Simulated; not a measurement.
# HfLi2Br6, PBE: a self-consistent calculation at fixed positions

Program: an electronic-structure code (development build), plane waves with its own PAW datasets. The cell is a known structure type with other elements put in, at an estimated volume. It was generated, and needn't be a real material.

## Input

Lengths are in Å, energies in eV and positions fractional. Keys for the starting density, mixing and convergence are left out.

```yaml
crystal:
  lattice:
    - [3.19028, 5.525724, 0.0]
    - [-3.19028, 5.525724, 0.0]
    - [0.0, 0.0, 5.957439]
  atoms:
    - { symbol: Hf, position: [0.0, 0.0, 0.0] }
    - { symbol: Li, position: [0.3333, 0.3334, 0.5] }
    - { symbol: Li, position: [0.6667, 0.6666, 0.5] }
    - { symbol: Br, position: [0.0, 0.3278, 0.2554] }
    - { symbol: Br, position: [0.6722, 0.0, 0.2554] }
    - { symbol: Br, position: [0.3278, 0.6722, 0.2554] }
    - { symbol: Br, position: [0.6722, 0.3278, 0.7446] }
    - { symbol: Br, position: [0.3278, 0.0, 0.7446] }
    - { symbol: Br, position: [0.0, 0.6722, 0.7446] }
kpoints:
  mp_grid: { grid: [3, 3, 3], shift: [0.0, 0.0, 0.5] }
magnetization:
  spin_polarized: false
scf:
  occupations: { method: fermi_dirac }
  lower_state_search: "off"
hamiltonian:
  pseudopotentials: { kind: paw }
  xc: pbe
total_charge: 2
basis:
  ecutwfc: 420
```

## Result

- Free energy: -32851.3106 eV per cell, -3650.1456 eV per atom (its zero depends on the PAW datasets)
- Energy extrapolated to zero smearing: -32851.1372 eV per cell
- Valence electrons: 72
- k-points at the start of the run: 10
- Spin: not polarised

Electrons near each atom are the smooth valence density's integral over a sphere (radii in Å: Hf 1.40, Li 1.40, Br 1.40). The spheres may overlap, only waves up to 11 Å⁻¹ are summed, and the values aren't ionic charges.

| Atom | Electrons |
|---|---|
| Hf 1 | 23.81 |
| Li 2 | 2.73 |
| Li 3 | 2.73 |
| Br 4 | 5.98 |
| Br 5 | 5.98 |
| Br 6 | 5.98 |
| Br 7 | 5.98 |
| Br 8 | 5.98 |
| Br 9 | 5.98 |

Long-wave Fourier components of the smooth valence density, as its integral over the cell times exp(-iG·r), in electrons:

| h k l | d, Å | Re | Im |
|---|---|---|---|
| 0 0 1 | 5.957 | 16.8 | 0.00 |
| 0 1 0 | 5.526 | 20.6 | 0.00 |
| 1 0 0 | 5.526 | 20.6 | 0.00 |
| 1 1 0 | 5.526 | 20.6 | 0.00 |
| 0 1 1 | 4.051 | 22.2 | 0.00 |
| 0 1 -1 | 4.051 | 22.2 | 0.00 |
| 1 0 1 | 4.051 | 22.2 | 0.00 |
| 1 0 -1 | 4.051 | 22.2 | 0.00 |
| 1 1 1 | 4.051 | 22.2 | 0.00 |
| 1 1 -1 | 4.051 | 22.2 | 0.00 |
| 1 2 0 | 3.190 | 12.4 | 0.00 |
| 1 -1 0 | 3.190 | 12.4 | 0.00 |
| 2 1 0 | 3.190 | 12.4 | 0.00 |
| 0 0 2 | 2.979 | 4.20 | 0.00 |

This state isn't known to be the ground state.
